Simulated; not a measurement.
# Cr2S4, a composed functional: a self-consistent calculation at fixed positions

Program: an electronic-structure code (development build), plane waves with its own PAW datasets. The cell is a known structure type with other elements put in, then strained and with its atoms displaced. It was generated, and needn't be a real material.

## Input

Lengths are in Å, energies in eV and positions fractional. Keys for the starting density, mixing and convergence are left out.

```yaml
crystal:
  lattice:
    - [5.572823, -0.007827, 0.006519]
    - [-0.007827, 5.573514, -0.01269]
    - [0.004301, -0.008373, 3.670533]
  atoms:
    - { symbol: Cr, position: [0.976526, 0.968385, 0.989405], spin: 3.0 }
    - { symbol: Cr, position: [0.494323, 0.499216, 0.503672], spin: 3.0 }
    - { symbol: S, position: [0.2811, 0.304959, 0.028723] }
    - { symbol: S, position: [0.201662, 0.776123, 0.50217] }
    - { symbol: S, position: [0.700672, 0.71866, 0.012132] }
    - { symbol: S, position: [0.782782, 0.167122, 0.530412] }
kpoints:
  mp_grid: { grid: [2, 2, 3], shift: [0, 0, 0] }
magnetization:
  spin_polarized: true
scf:
  occupations: { method: fermi_dirac }
hamiltonian:
  pseudopotentials: { kind: paw }
  xc:
    exchange: pbe
    correlation: pbe
    exx: { coeff: 0.23, omega: 0.177 }
basis:
  ecutwfc: 420
```

## Result

The hybrid ran on the mesh above. Its free energy and density were then corrected to a 3×3×5 mesh, by adding the change that a PBE run showed between the two meshes.

- Free energy: -10365.7460 eV per cell, -1727.6243 eV per atom (its zero depends on the PAW datasets)
- Valence electrons: 52
- k-points at the start of the run: 8
- Spin: collinear
- Total spin moment of the cell: about 3.9 μB

Electrons near each atom are the smooth valence density's integral over a sphere (radii in Å: Cr 1.40, S 1.32). The spheres may overlap, only waves up to 11 Å⁻¹ are summed, and the values aren't ionic charges. The spin moments are the program's own, from other spheres that don't overlap.

| Atom | Electrons | Spin moment, μB |
|---|---|---|
| Cr 1 | 13.58 | 2.44 |
| Cr 2 | 13.32 | 2.70 |
| S 3 | 5.25 | -0.40 |
| S 4 | 5.32 | -0.39 |
| S 5 | 5.43 | -0.33 |
| S 6 | 5.32 | -0.32 |

Long-wave Fourier components of the smooth valence density, as the integral over the cell of the density times exp(-iG·r), in electrons:

| h k l | d, Å | Re | Im |
|---|---|---|---|
| 0 1 0 | 5.574 | 0.38 | 3.02 |
| 1 0 0 | 5.573 | -0.08 | 1.32 |
| 1 -1 0 | 3.946 | 22.7 | 1.59 |
| 1 1 0 | 3.935 | 21.5 | 5.92 |
| 0 0 1 | 3.671 | -0.05 | 0.77 |
| 0 1 -1 | 3.072 | 15.4 | 0.83 |
| 1 0 1 | 3.069 | 15.2 | 2.35 |
| 1 0 -1 | 3.062 | 16.9 | 0.97 |
| 0 1 1 | 3.059 | 15.4 | 2.57 |
| 0 2 0 | 2.787 | 9.90 | 2.88 |
| 2 0 0 | 2.786 | 9.44 | 2.50 |
| 1 -1 1 | 2.694 | 7.35 | -0.72 |
| 1 1 -1 | 2.686 | -7.90 | 0.15 |
| 1 1 1 | 2.682 | -8.29 | 3.38 |

This state isn't known to be the ground state. The atoms' spin moments are those before the correction to the finer mesh. A hybrid can settle in a wrong state on a partly filled d or f shell, so these values are doubtful.
